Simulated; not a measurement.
# In2Co2Cl6, a composed functional: a self-consistent calculation at fixed positions

Program: an electronic-structure code (development build), plane waves with its own PAW datasets. The cell is a known structure type with other elements put in, then strained and with its atoms displaced. It was generated, and needn't be a real material.

## Input

Lengths are in Å, energies in eV and positions fractional. Keys for the starting density, mixing and convergence are left out.

```yaml
crystal:
  lattice:
    - [6.685241, -0.064546, 0.033215]
    - [-3.398519, 5.916921, 0.013781]
    - [0.027817, 0.029387, 5.684709]
  atoms:
    - { symbol: In, position: [0.334247, 0.654109, 0.731527] }
    - { symbol: In, position: [0.648099, 0.303009, 0.194507] }
    - { symbol: Co, position: [0.99445, 0.006119, 0.993473] }
    - { symbol: Co, position: [0.015885, 0.011655, 0.492595] }
    - { symbol: Cl, position: [0.149589, 0.834128, 0.268017] }
    - { symbol: Cl, position: [0.297178, 0.132671, 0.734601] }
    - { symbol: Cl, position: [0.166418, 0.32013, 0.170553] }
    - { symbol: Cl, position: [0.876767, 0.18659, 0.761173] }
    - { symbol: Cl, position: [0.667217, 0.845277, 0.255462] }
    - { symbol: Cl, position: [0.887514, 0.713547, 0.754425] }
kpoints:
  mp_grid: { grid: [3, 3, 3], shift: [0.5, 0.5, 0.0] }
magnetization:
  spin_polarized: false
scf:
  occupations: { method: gaussian, width: 0.1038 }
  lower_state_search: "off"
hamiltonian:
  pseudopotentials: { kind: paw }
  xc: { exchange: r2scan, correlation: pbe }
basis:
  ecutwfc: 500
```

## Result

- Free energy: -27993.0531 eV per cell, -2799.3053 eV per atom (its zero depends on the PAW datasets)
- Energy extrapolated to zero smearing: -27993.0153 eV per cell
- Valence electrons: 102
- k-points at the start of the run: 14
- Spin: not polarised

Electrons near each atom are the smooth valence density's integral over a sphere (radii in Å: In 1.40, Co 1.39, Cl 1.28). The spheres may overlap, only waves up to 11 Å⁻¹ are summed, and the values aren't ionic charges.

| Atom | Electrons |
|---|---|
| In 1 | 11.17 |
| In 2 | 11.17 |
| Co 3 | 17.06 |
| Co 4 | 16.78 |
| Cl 5 | 6.31 |
| Cl 6 | 6.39 |
| Cl 7 | 6.37 |
| Cl 8 | 6.34 |
| Cl 9 | 6.27 |
| Cl 10 | 6.35 |

Long-wave Fourier components of the smooth valence density, as its integral over the cell times exp(-iG·r), in electrons:

| h k l | d, Å | Re | Im |
|---|---|---|---|
| 0 1 0 | 5.884 | 29.8 | -2.41 |
| 1 -1 0 | 5.861 | 27.2 | 1.50 |
| 1 0 0 | 5.764 | 29.1 | -4.05 |
| 0 0 1 | 5.684 | 4.34 | 1.16 |
| 0 1 1 | 4.110 | -10.3 | -7.75 |
| 1 -1 1 | 4.088 | -8.46 | 1.93 |
| 1 0 1 | 4.076 | 9.74 | 8.04 |
| 1 -1 -1 | 4.073 | 8.09 | -0.54 |
| 0 1 -1 | 4.067 | 6.28 | -4.15 |
| 1 0 -1 | 4.020 | -9.41 | 0.83 |
| 1 -2 0 | 3.412 | 34.4 | -2.33 |
| 1 1 0 | 3.355 | 34.9 | 0.21 |
| 2 -1 0 | 3.342 | 34.6 | -2.96 |
| 0 2 0 | 2.942 | 5.34 | -3.63 |

This state isn't known to be the ground state.
